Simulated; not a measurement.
# Ni2HoSi2, a composed functional: a self-consistent calculation at fixed positions

Program: an electronic-structure code (development build), plane waves with its own PAW datasets. The cell matches entry 1537823 of the Crystallography Open Database, at 1.010 times its volume per atom.

## Input

Lengths are in Å, energies in eV and positions fractional. Keys for the starting density, mixing and convergence are left out.

```yaml
crystal:
  lattice:
    - [0.0, 3.950817, 0.0]
    - [3.950817, 0.0, 0.0]
    - [1.975409, 1.975409, -4.779004]
  atoms:
    - { symbol: Ni, position: [0.75, 0.25, 0.5] }
    - { symbol: Ni, position: [0.25, 0.75, 0.5] }
    - { symbol: Ho, position: [0.0, 0.0, 0.0] }
    - { symbol: Si, position: [0.39, 0.39, 0.22] }
    - { symbol: Si, position: [0.61, 0.61, 0.78] }
kpoints:
  mp_grid: { grid: [5, 5, 4], shift: [0.0, 0.0, 0.5] }
magnetization:
  spin_polarized: false
scf:
  occupations: { method: fermi_dirac, width: 0.0203 }
  lower_state_search: "off"
hamiltonian:
  pseudopotentials: { kind: paw }
  xc:
    exchange: { pbe: { weight: 1.0, kappa: 0.534, mu: 0.2296 } }
    correlation: lyp
basis:
  ecutwfc: 420
```

## Result

- Free energy: -24260.0209 eV per cell, -4852.0042 eV per atom (its zero depends on the PAW datasets)
- Energy extrapolated to zero smearing: -24259.9979 eV per cell
- Valence electrons: 65
- k-points at the start of the run: 30
- Spin: not polarised

Electrons near each atom are the smooth valence density's integral over a sphere (radii in Å: Ni 1.38, Ho 1.40, Si 1.40). The spheres may overlap, only waves up to 11 Å⁻¹ are summed, and the values aren't ionic charges.

| Atom | Electrons |
|---|---|
| Ni 1 | 17.85 |
| Ni 2 | 17.85 |
| Ho 3 | 19.08 |
| Si 4 | 3.88 |
| Si 5 | 3.88 |

Long-wave Fourier components of the smooth valence density, as its integral over the cell times exp(-iG·r), in electrons:

| h k l | d, Å | Re | Im |
|---|---|---|---|
| 0 0 1 | 4.779 | -13.8 | 0.00 |
| 0 1 0 | 3.651 | 12.6 | 0.00 |
| 1 0 0 | 3.651 | 12.6 | 0.00 |
| 0 1 1 | 3.651 | 12.6 | 0.00 |
| 1 0 1 | 3.651 | 12.6 | 0.00 |
| 1 1 1 | 2.794 | -11.6 | 0.00 |
| 1 -1 0 | 2.794 | -11.6 | 0.00 |
| 0 1 -1 | 2.480 | 12.2 | 0.00 |
| 1 0 -1 | 2.480 | 12.2 | 0.00 |
| 0 1 2 | 2.480 | 12.2 | 0.00 |
| 1 0 2 | 2.480 | 12.2 | 0.00 |
| 1 1 0 | 2.412 | 35.7 | 0.00 |
| 1 -1 1 | 2.412 | 35.7 | 0.00 |
| 1 -1 -1 | 2.412 | 35.7 | 0.00 |

A later search on this cell and these settings reached a state 5.1 meV per atom lower, so the state above isn't the ground state.
